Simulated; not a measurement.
# Ir4B4Y2, HSE06: a self-consistent calculation at fixed positions

Program: an electronic-structure code (development build), plane waves with its own PAW datasets. The cell is strained, with displaced atoms. It was generated, and needn't be a real material.

## Input

Lengths are in Å, energies in eV and positions fractional. Keys for the starting density, mixing and convergence are left out.

```yaml
crystal:
  lattice:
    - [0.074376, 4.578001, 2.884899]
    - [-0.039756, -4.563288, 2.861241]
    - [5.416296, 0.05949, -2.840467]
  atoms:
    - { symbol: Ir, position: [0.736835, 0.475993, 0.976817] }
    - { symbol: Ir, position: [0.00037, 0.729444, 0.49615] }
    - { symbol: Ir, position: [0.28221, 0.540476, 0.017408] }
    - { symbol: Ir, position: [0.003273, 0.243744, 0.505266] }
    - { symbol: B, position: [0.701755, 0.823979, 0.262968] }
    - { symbol: B, position: [0.014358, 0.447335, 0.239877] }
    - { symbol: B, position: [0.303081, 0.235902, 0.758037] }
    - { symbol: B, position: [0.964565, 0.543847, 0.741471] }
    - { symbol: "Y", position: [0.374712, 0.117179, 0.233452] }
    - { symbol: "Y", position: [0.62151, 0.88095, 0.757507] }
kpoints:
  mp_grid: { grid: [2, 2, 2], shift: [0, 0, 0] }
magnetization:
  spin_polarized: false
scf:
  occupations: { method: cold, width: 0.0306 }
hamiltonian:
  pseudopotentials: { kind: paw }
  xc: hse06
basis:
  ecutwfc: 420
```

## Result

The hybrid ran on the mesh above. Its free energy and density were then corrected to a 4×4×4 mesh, by adding the change that a PBE run showed between the two meshes.

- Free energy: -56081.4056 eV per cell, -5608.1406 eV per atom (its zero depends on the PAW datasets)
- Valence electrons: 102
- k-points at the start of the run: 8
- Spin: not polarised

Electrons near each atom are the smooth valence density's integral over a sphere (radii in Å: Ir 1.40, B 1.15, Y 1.40). The spheres may overlap, only waves up to 11 Å⁻¹ are summed, and the values aren't ionic charges.

| Atom | Electrons |
|---|---|
| Ir 1 | 16.63 |
| Ir 2 | 16.63 |
| Ir 3 | 16.67 |
| Ir 4 | 16.78 |
| B 5 | 3.29 |
| B 6 | 3.42 |
| B 7 | 3.42 |
| B 8 | 3.46 |
| Y 9 | 8.82 |
| Y 10 | 8.83 |

Long-wave Fourier components of the smooth valence density, as its integral over the cell times exp(-iG·r), in electrons:

| h k l | d, Å | Re | Im |
|---|---|---|---|
| 0 0 1 | 5.432 | 0.99 | 0.71 |
| 1 -1 0 | 4.570 | -3.79 | 0.54 |
| 1 0 0 | 4.487 | 14.8 | 0.10 |
| 0 1 -1 | 4.436 | -17.8 | 2.07 |
| 0 1 0 | 4.426 | -18.9 | 0.99 |
| 1 0 -1 | 4.410 | -20.4 | -0.13 |
| 1 -1 1 | 3.540 | -7.15 | -0.10 |
| 1 -1 -1 | 3.455 | 5.67 | -0.69 |
| 1 0 1 | 2.940 | -30.4 | -0.05 |
| 0 1 -2 | 2.907 | -23.5 | 1.87 |
| 0 1 1 | 2.898 | -21.3 | -0.19 |
| 1 0 -2 | 2.875 | 27.6 | -0.37 |
| 1 1 -1 | 2.873 | 4.73 | -0.52 |
| 0 0 2 | 2.716 | 21.3 | 0.00 |

This state isn't known to be the ground state.
